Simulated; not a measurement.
# NC2H4F, a composed functional: a self-consistent calculation at fixed positions

Program: an electronic-structure code (development build), plane waves with its own PAW datasets. The system is an isolated atom, molecule or cluster in a periodic box.

## Input

Lengths are in Å, energies in eV and positions fractional. Keys for the starting density, mixing and convergence are left out.

```yaml
crystal:
  lattice:
    - [12.221203, 0.0, 0.0]
    - [0.0, 10.007184, 0.0]
    - [0.0, 0.0, 9.685876]
  atoms:
    - { symbol: "N", position: [0.503283033, 0.57113118, 0.424552671], spin: 0.25 }
    - { symbol: C, position: [0.413874949, 0.547166798, 0.481096389], spin: 0.25 }
    - { symbol: C, position: [0.610944861, 0.509113442, 0.466509694], spin: 0.25 }
    - { symbol: H, position: [0.413492265, 0.474342518, 0.570149537], spin: 0.0 }
    - { symbol: H, position: [0.332353088, 0.592276165, 0.448773526], spin: 0.0 }
    - { symbol: F, position: [0.630680476, 0.543872152, 0.593470238], spin: 0.25 }
    - { symbol: H, position: [0.667646912, 0.54679041, 0.406529762], spin: 0.0 }
    - { symbol: H, position: [0.595066834, 0.407723835, 0.461299846], spin: 0.0 }
kpoints:
  mp_grid: { grid: [1, 1, 1], shift: [0.0, 0.0, 0.0] }
magnetization:
  spin_polarized: true
scf:
  occupations: { method: gaussian, width: 0.0606 }
hamiltonian:
  pseudopotentials: { kind: paw }
  xc: { exchange: r2scan, correlation: pbesol }
basis:
  ecutwfc: 500
total_charge: 1
```

## Result

- Free energy: -1757.8600 eV per cell, -219.7325 eV per atom (its zero depends on the PAW datasets)
- Energy extrapolated to zero smearing: -1757.8600 eV per cell
- Valence electrons: 23
- k-points at the start of the run: 1
- Spin: collinear
- Total spin moment of the cell: about 1.0 μB

Electrons near each atom are the smooth valence density's integral over a sphere (radii in Å: N 1.02, C 1.06, H 0.66, F 0.96). The spheres may overlap, only waves up to 11 Å⁻¹ are summed, and the values aren't ionic charges. The spin moments are the program's own, from other spheres that don't overlap.

| Atom | Electrons | Spin moment, μB |
|---|---|---|
| N 1 | 5.25 | 0.35 |
| C 2 | 4.71 | -0.02 |
| C 3 | 5.29 | 0.01 |
| H 4 | 0.78 | 0.06 |
| H 5 | 0.77 | 0.03 |
| F 6 | 6.92 | 0.04 |
| H 7 | 1.04 | 0.00 |
| H 8 | 0.95 | 0.02 |

Long-wave Fourier components of the smooth valence density, as its integral over the cell times exp(-iG·r), in electrons:

| h k l | d, Å | Re | Im |
|---|---|---|---|
| 1 0 0 | 12.221 | -17.8 | 5.76 |
| 0 1 0 | 10.007 | -21.0 | 5.28 |
| 0 0 1 | 9.686 | -20.0 | -0.10 |
| 1 1 0 | 7.743 | 15.5 | -9.63 |
| 1 -1 0 | 7.743 | 16.8 | -1.34 |
| 1 0 1 | 7.591 | 13.5 | -3.94 |
| 1 0 -1 | 7.591 | 17.5 | -5.34 |
| 0 1 1 | 6.960 | 18.5 | -4.63 |
| 0 1 -1 | 6.960 | 18.1 | -4.39 |
| 2 0 0 | 6.111 | 6.04 | -7.20 |
| 1 1 1 | 6.048 | -12.3 | 6.68 |
| 1 1 -1 | 6.048 | -15.2 | 9.29 |
| 1 -1 1 | 6.048 | -12.3 | 1.25 |
| 1 -1 -1 | 6.048 | -16.8 | 0.52 |

This state isn't known to be the ground state.
